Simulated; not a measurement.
# CmO2, r2SCAN +U with spin-orbit coupling: a self-consistent calculation at fixed positions

Program: an electronic-structure code (development build), plane waves with its own PAW datasets. The cell is a known structure type with other elements put in, at an estimated volume. It was generated, and needn't be a real material.

## Input

Lengths are in Å, energies in eV and positions fractional. Keys for the starting density, mixing and convergence are left out.

```yaml
crystal:
  lattice:
    - [0.0, 2.73486563, 2.73486563]
    - [2.73486563, 0.0, 2.73486563]
    - [2.73486563, 2.73486563, 0.0]
  atoms:
    - { symbol: Cm, position: [0.0, 0.0, 0.0] }
    - { symbol: O, position: [0.25, 0.25, 0.25] }
    - { symbol: O, position: [0.75, 0.75, 0.75] }
kpoints:
  mp_grid: { grid: [6, 6, 6], shift: [0.0, 0.0, 0.0] }
magnetization:
  noncollinear: true
  spin_orbit: true
scf:
  occupations: { method: fermi_dirac }
hamiltonian:
  pseudopotentials: { kind: paw_fr }
  xc: r2scan
  hubbard:
    projectors: all-electron-ortho-atomic
    sites: [{ species: Cm, l: f, u_eff: 7.0 }]
basis:
  ecutwfc: 500
```

## Result

- Free energy: -17310.1896 eV per cell, -5770.0632 eV per atom (its zero depends on the PAW datasets)
- Energy extrapolated to zero smearing: -17310.1896 eV per cell
- Valence electrons: 30
- k-points at the start of the run: 16
- Spin: spinor wavefunctions, with every site's spin moment under 0.01 μB

Electrons near each atom are the smooth valence density's integral over a sphere (radii in Å: Cm 1.40, O 0.95). The spheres may overlap, only waves up to 11 Å⁻¹ are summed, and the values aren't ionic charges.

| Atom | Electrons |
|---|---|
| Cm 1 | 15.12 |
| O 2 | 5.74 |
| O 3 | 5.74 |

Eigenvalues of the Hubbard occupation matrices (spin and orbital together):

- Cm 1 5f: 0.04 0.04 0.04 0.04 0.04 0.04 0.12 0.12 1.00 1.00 1.00 1.00 1.00 1.00

Long-wave Fourier components of the smooth valence density, as its integral over the cell times exp(-iG·r), in electrons:

| h k l | d, Å | Re | Im |
|---|---|---|---|
| 0 0 1 | 3.158 | 9.86 | 0.00 |
| 0 1 0 | 3.158 | 9.86 | 0.00 |
| 1 0 0 | 3.158 | 9.86 | 0.00 |
| 1 1 1 | 3.158 | 9.86 | 0.00 |
| 0 1 1 | 2.735 | -0.15 | 0.00 |
| 1 0 1 | 2.735 | -0.15 | 0.00 |
| 1 1 0 | 2.735 | -0.15 | 0.00 |
| 0 1 -1 | 1.934 | 10.8 | 0.00 |
| 1 0 -1 | 1.934 | 10.8 | 0.00 |
| 1 1 2 | 1.934 | 10.8 | 0.00 |
| 1 2 1 | 1.934 | 10.8 | 0.00 |
| 1 -1 0 | 1.934 | 10.8 | 0.00 |
| 2 1 1 | 1.934 | 10.8 | 0.00 |
| 0 1 2 | 1.649 | 3.45 | 0.00 |

A later search on this cell and these settings reached a state 1341 meV per atom lower, so the state above isn't the ground state. An open f shell has many self-consistent states, and a run often ends in a higher one.
